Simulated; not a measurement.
# Si2C2, PBE: a self-consistent calculation at fixed positions

Program: an electronic-structure code (development build), plane waves with its own PAW datasets. The cell is strained, with displaced atoms. It was generated, and needn't be a real material.

## Input

Lengths are in Å, energies in eV and positions fractional. Keys for the starting density, mixing and convergence are left out.

```yaml
crystal:
  lattice:
    - [-2.09087, 4.168901, 2.148647]
    - [2.041608, -0.030297, 2.159979]
    - [2.057235, 2.090595, -0.045924]
  atoms:
    - { symbol: Si, position: [0.995508, 0.985445, 0.010463] }
    - { symbol: Si, position: [0.493729, 0.509534, 0.990505] }
    - { symbol: C, position: [0.112396, 0.36362, 0.250891] }
    - { symbol: C, position: [0.628678, 0.884433, 0.248583] }
kpoints:
  mp_grid: { grid: [4, 7, 7], shift: [0.5, 0.5, 0.5] }
magnetization:
  spin_polarized: false
scf:
  occupations: { method: fermi_dirac, width: 0.1039 }
  lower_state_search: "off"
hamiltonian:
  pseudopotentials: { kind: paw }
  xc: pbe
basis:
  ecutwfc: 420
```

## Result

- Free energy: -1773.7720 eV per cell, -443.4430 eV per atom (its zero depends on the PAW datasets)
- Energy extrapolated to zero smearing: -1773.7719 eV per cell
- Valence electrons: 16
- k-points at the start of the run: 98
- Spin: not polarised

Electrons near each atom are the smooth valence density's integral over a sphere (radii in Å: Si 1.40, C 1.06). The spheres may overlap, only waves up to 11 Å⁻¹ are summed, and the values aren't ionic charges.

| Atom | Electrons |
|---|---|
| Si 1 | 5.10 |
| Si 2 | 4.82 |
| C 3 | 4.45 |
| C 4 | 4.44 |

Long-wave Fourier components of the smooth valence density, as its integral over the cell times exp(-iG·r), in electrons:

| h k l | d, Å | Re | Im |
|---|---|---|---|
| 1 0 0 | 4.873 | 0.24 | 0.24 |
| 0 1 0 | 2.610 | 0.20 | -0.10 |
| 1 0 1 | 2.549 | 0.16 | -0.21 |
| 0 1 1 | 2.481 | -0.17 | -0.16 |
| 0 0 1 | 2.468 | 1.07 | -4.13 |
| 1 -1 0 | 2.444 | 0.92 | 4.07 |
| 2 0 0 | 2.437 | 1.21 | -3.94 |
| 1 1 1 | 2.399 | 0.76 | 3.92 |
| 1 1 0 | 2.179 | -2.70 | -0.09 |
| 2 0 1 | 2.095 | -2.54 | -0.16 |
| 1 -1 -1 | 2.061 | -2.49 | -0.02 |
| 1 0 -1 | 1.966 | -0.08 | 0.13 |
| 2 1 1 | 1.927 | -0.30 | 0.28 |
| 2 -1 0 | 1.917 | -0.06 | 0.08 |

This state isn't known to be the ground state.
